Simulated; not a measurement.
# K4As4Na2In2, PBE: a self-consistent calculation at fixed positions

Program: an electronic-structure code (development build), plane waves with its own PAW datasets. The cell is a known structure type with other elements put in, then strained and with its atoms displaced. It was generated, and needn't be a real material.

## Input

Lengths are in Å, energies in eV and positions fractional. Keys for the starting density, mixing and convergence are left out.

```yaml
crystal:
  lattice:
    - [-0.09148, 0.05466, 6.335474]
    - [6.440378, -0.01635, -0.091778]
    - [3.247614, 7.548411, -3.152196]
  atoms:
    - { symbol: K, position: [0.864096, 0.425987, 0.679506] }
    - { symbol: K, position: [0.139015, 0.603825, 0.350467] }
    - { symbol: K, position: [0.65086, 0.071296, 0.355342] }
    - { symbol: K, position: [0.337495, 0.945318, 0.667049] }
    - { symbol: As, position: [0.608379, 0.596769, 0.187064] }
    - { symbol: As, position: [0.369473, 0.41281, 0.77861] }
    - { symbol: As, position: [0.943912, 0.796314, 0.817848] }
    - { symbol: As, position: [0.108992, 0.178711, 0.192802] }
    - { symbol: Na, position: [0.224514, 0.000245, 0.983793] }
    - { symbol: Na, position: [0.761479, 0.023756, 0.990719] }
    - { symbol: In, position: [0.722578, 0.499557, 0.996283] }
    - { symbol: In, position: [0.231742, 0.49246, 0.975542] }
kpoints:
  mp_grid: { grid: [3, 3, 3], shift: [0.0, 0.0, 0.0] }
magnetization:
  spin_polarized: false
scf:
  occupations: { method: fermi_dirac }
  lower_state_search: "off"
hamiltonian:
  pseudopotentials: { kind: paw }
  xc: pbe
basis:
  ecutwfc: 420
```

## Result

- Free energy: -39746.7397 eV per cell, -3312.2283 eV per atom (its zero depends on the PAW datasets)
- Energy extrapolated to zero smearing: -39746.7389 eV per cell
- Valence electrons: 140
- k-points at the start of the run: 14
- Spin: not polarised

Electrons near each atom are the smooth valence density's integral over a sphere (radii in Å: K 1.40, As 1.40, Na 1.40, In 1.40). The spheres may overlap, only waves up to 11 Å⁻¹ are summed, and the values aren't ionic charges.

| Atom | Electrons |
|---|---|
| K 1 | 7.93 |
| K 2 | 7.86 |
| K 3 | 7.87 |
| K 4 | 7.88 |
| As 5 | 14.28 |
| As 6 | 14.31 |
| As 7 | 14.35 |
| As 8 | 14.17 |
| Na 9 | 8.51 |
| Na 10 | 8.42 |
| In 11 | 11.75 |
| In 12 | 11.91 |

Long-wave Fourier components of the smooth valence density, as the integral over the cell of the density times exp(-iG·r), in electrons:

| h k l | d, Å | Re | Im |
|---|---|---|---|
| 0 0 1 | 7.583 | 41.9 | 5.25 |
| 0 1 0 | 5.936 | -17.7 | 0.17 |
| 0 1 1 | 5.917 | -16.8 | -3.63 |
| 1 0 0 | 5.879 | 6.19 | -5.68 |
| 1 0 -1 | 5.810 | -3.51 | -2.29 |
| 1 -1 -1 | 4.581 | 9.84 | 2.00 |
| 1 1 0 | 4.452 | 0.85 | 0.73 |
| 0 1 -1 | 3.985 | -0.68 | 4.00 |
| 1 0 1 | 3.983 | 10.5 | 3.75 |
| 0 1 2 | 3.967 | -2.09 | 1.87 |
| 1 -1 0 | 3.948 | 20.8 | -3.89 |
| 1 0 -2 | 3.919 | -2.34 | -0.25 |
| 1 -1 -2 | 3.895 | -18.7 | 10.7 |
| 1 1 1 | 3.853 | -18.4 | -3.56 |

This state isn't known to be the ground state.
